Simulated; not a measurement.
# LuRb2O4Br, r2SCAN: a self-consistent calculation at fixed positions

Program: an electronic-structure code (development build), plane waves with its own PAW datasets. The cell is a known structure type with other elements put in, at an estimated volume, with no exact symmetry. It was generated, and needn't be a real material.

## Input

Lengths are in Å, energies in eV and positions fractional. Keys for the starting density, mixing and convergence are left out.

```yaml
crystal:
  lattice:
    - [4.01435037, 0.01557426, -0.04601869]
    - [0.01557426, 4.12200401, -0.00252837]
    - [-0.10927288, -0.00600387, 9.23578515]
  atoms:
    - { symbol: Lu, position: [0.001603, 0.011312, 0.99393] }
    - { symbol: Rb, position: [0.497713, 0.497991, 0.729757] }
    - { symbol: Rb, position: [0.491987, 0.489733, 0.27498] }
    - { symbol: O, position: [0.503979, 0.996399, 0.851743] }
    - { symbol: O, position: [0.992903, 0.500621, 0.855447] }
    - { symbol: O, position: [0.503953, 0.007765, 0.143227] }
    - { symbol: O, position: [0.997931, 0.498154, 0.146528] }
    - { symbol: Br, position: [0.992081, 0.004757, 0.499753] }
kpoints:
  mp_grid: { grid: [5, 5, 2], shift: [0.5, 0.0, 0.5] }
magnetization:
  spin_polarized: false
scf:
  occupations: { method: fermi_dirac }
  lower_state_search: "off"
hamiltonian:
  pseudopotentials: { kind: paw }
  xc: r2scan
basis:
  ecutwfc: 500
```

## Result

- Free energy: -26364.0271 eV per cell, -3295.5034 eV per atom (its zero depends on the PAW datasets)
- Energy extrapolated to zero smearing: -26363.8262 eV per cell
- Valence electrons: 74
- k-points at the start of the run: 25
- Spin: not polarised

Electrons near each atom are the smooth valence density's integral over a sphere (radii in Å: Lu 1.40, Rb 1.40, O 0.95, Br 1.40). The spheres may overlap, only waves up to 11 Å⁻¹ are summed, and the values aren't ionic charges.

| Atom | Electrons |
|---|---|
| Lu 1 | 22.69 |
| Rb 2 | 7.69 |
| Rb 3 | 7.66 |
| O 4 | 5.50 |
| O 5 | 5.50 |
| O 6 | 5.47 |
| O 7 | 5.46 |
| Br 8 | 5.97 |

Long-wave Fourier components of the smooth valence density, as its integral over the cell times exp(-iG·r), in electrons:

| h k l | d, Å | Re | Im |
|---|---|---|---|
| 0 0 1 | 9.234 | 29.2 | 1.00 |
| 0 0 2 | 4.617 | 7.89 | 1.90 |
| 0 1 0 | 4.122 | 12.7 | -2.16 |
| 1 0 0 | 4.013 | 12.7 | 0.21 |
| 0 1 -1 | 3.765 | 17.2 | -2.11 |
| 0 1 1 | 3.762 | 16.0 | -0.47 |
| 1 0 -1 | 3.712 | 16.9 | -0.56 |
| 1 0 1 | 3.650 | 16.2 | 0.55 |
| 0 0 3 | 3.078 | 1.22 | 1.59 |
| 0 1 -2 | 3.076 | 28.8 | -1.98 |
| 0 1 2 | 3.073 | 28.3 | -0.01 |
| 1 0 -2 | 3.064 | 28.6 | -1.08 |
| 1 0 2 | 2.995 | 27.9 | 1.29 |
| 1 1 0 | 2.887 | 9.91 | -0.70 |

This state isn't known to be the ground state.
